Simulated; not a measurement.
# F4Cd2Ag, BLYP: a self-consistent calculation at fixed positions

Program: an electronic-structure code (development build), plane waves with its own PAW datasets. The cell is a known structure type with other elements put in, then strained and with its atoms displaced. It was generated, and needn't be a real material.

## Input

Lengths are in Å, energies in eV and positions fractional. Keys for the starting density, mixing and convergence are left out.

```yaml
crystal:
  lattice:
    - [-0.047578, 4.232049, 0.01621]
    - [4.334653, -0.047578, -0.059425]
    - [2.235587, 2.067126, -6.158682]
  atoms:
    - { symbol: F, position: [0.156606, 0.111953, 0.701692] }
    - { symbol: F, position: [0.801792, 0.858323, 0.290194] }
    - { symbol: Cd, position: [0.372379, 0.409034, 0.269244] }
    - { symbol: Cd, position: [0.600957, 0.607138, 0.725622] }
    - { symbol: F, position: [0.500643, 0.991688, 0.957976] }
    - { symbol: F, position: [0.001429, 0.532103, 0.981797] }
    - { symbol: Ag, position: [0.014236, 0.964532, 0.001979] }
kpoints:
  mp_grid: { grid: [5, 5, 3], shift: [0.0, 0.5, 0.5] }
magnetization:
  spin_polarized: false
scf:
  occupations: { method: gaussian, width: 0.1227 }
  lower_state_search: "off"
hamiltonian:
  pseudopotentials: { kind: paw }
  xc: blyp
basis:
  ecutwfc: 420
```

## Result

- Free energy: -27383.7994 eV per cell, -3911.9713 eV per atom (its zero depends on the PAW datasets)
- Energy extrapolated to zero smearing: -27383.7895 eV per cell
- Valence electrons: 87
- k-points at the start of the run: 38
- Spin: not polarised

Electrons near each atom are the smooth valence density's integral over a sphere (radii in Å: F 0.96, Cd 1.40, Ag 1.40). The spheres may overlap, only waves up to 11 Å⁻¹ are summed, and the values aren't ionic charges.

| Atom | Electrons |
|---|---|
| F 1 | 6.73 |
| F 2 | 6.76 |
| Cd 3 | 18.49 |
| Cd 4 | 18.40 |
| F 5 | 6.73 |
| F 6 | 6.74 |
| Ag 7 | 19.14 |

Long-wave Fourier components of the smooth valence density, as its integral over the cell times exp(-iG·r), in electrons:

| h k l | d, Å | Re | Im |
|---|---|---|---|
| 0 0 1 | 6.135 | 21.4 | 2.07 |
| 0 1 1 | 4.122 | 5.66 | 6.84 |
| 0 1 0 | 4.049 | -2.33 | 6.84 |
| 1 0 0 | 4.009 | -3.39 | -2.64 |
| 1 0 1 | 3.991 | 6.75 | -2.67 |
| 0 0 2 | 3.068 | -12.6 | 2.41 |
| 1 -1 0 | 3.061 | 38.5 | -0.57 |
| 0 1 2 | 3.018 | 26.3 | 3.31 |
| 1 1 1 | 2.994 | 37.4 | 4.27 |
| 1 0 -1 | 2.952 | 22.0 | 0.06 |
| 0 1 -1 | 2.933 | 20.8 | 1.54 |
| 1 0 2 | 2.930 | 27.5 | -1.82 |
| 1 -1 -1 | 2.767 | -10.6 | -2.96 |
| 1 -1 1 | 2.711 | 0.38 | -6.43 |

This state isn't known to be the ground state.
